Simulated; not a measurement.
# RhAl, r2SCAN: a self-consistent calculation at fixed positions

Program: an electronic-structure code (development build), plane waves with its own PAW datasets. The cell is a known structure type with other elements put in, at an estimated volume. It was generated, and needn't be a real material.

## Input

Lengths are in Å, energies in eV and positions fractional. Keys for the starting density, mixing and convergence are left out.

```yaml
crystal:
  lattice:
    - [2.98972, 0.0, 0.0]
    - [0.0, 2.98972, 0.0]
    - [0.0, 0.0, 2.98972]
  atoms:
    - { symbol: Rh, position: [0.5, 0.5, 0.5] }
    - { symbol: Al, position: [0.0, 0.0, 0.0] }
kpoints:
  mp_grid: { grid: [6, 6, 6], shift: [0.0, 0.0, 0.0] }
magnetization:
  spin_polarized: false
scf:
  occupations: { method: fermi_dirac }
  lower_state_search: "off"
hamiltonian:
  pseudopotentials: { kind: paw }
  xc: r2scan
basis:
  ecutwfc: 500
```

## Result

- Free energy: -6958.0216 eV per cell, -3479.0108 eV per atom (its zero depends on the PAW datasets)
- Energy extrapolated to zero smearing: -6958.0120 eV per cell
- Valence electrons: 20
- k-points at the start of the run: 20
- Spin: not polarised

Electrons near each atom are the smooth valence density's integral over a sphere (radii in Å: Rh 1.40, Al 1.40). The spheres may overlap, only waves up to 11 Å⁻¹ are summed, and the values aren't ionic charges.

| Atom | Electrons |
|---|---|
| Rh 1 | 16.55 |
| Al 2 | 2.55 |

Long-wave Fourier components of the smooth valence density, as its integral over the cell times exp(-iG·r), in electrons:

| h k l | d, Å | Re | Im |
|---|---|---|---|
| 0 0 1 | 2.990 | -10.2 | 0.00 |
| 0 1 0 | 2.990 | -10.2 | 0.00 |
| 1 0 0 | 2.990 | -10.2 | 0.00 |
| 0 1 1 | 2.114 | 7.10 | 0.00 |
| 0 1 -1 | 2.114 | 7.10 | 0.00 |
| 1 0 1 | 2.114 | 7.10 | 0.00 |
| 1 0 -1 | 2.114 | 7.10 | 0.00 |
| 1 1 0 | 2.114 | 7.10 | 0.00 |
| 1 -1 0 | 2.114 | 7.10 | 0.00 |
| 1 1 1 | 1.726 | -5.32 | 0.00 |
| 1 1 -1 | 1.726 | -5.32 | 0.00 |
| 1 -1 1 | 1.726 | -5.32 | 0.00 |
| 1 -1 -1 | 1.726 | -5.32 | 0.00 |
| 0 0 2 | 1.495 | 3.58 | 0.00 |

This state isn't known to be the ground state.
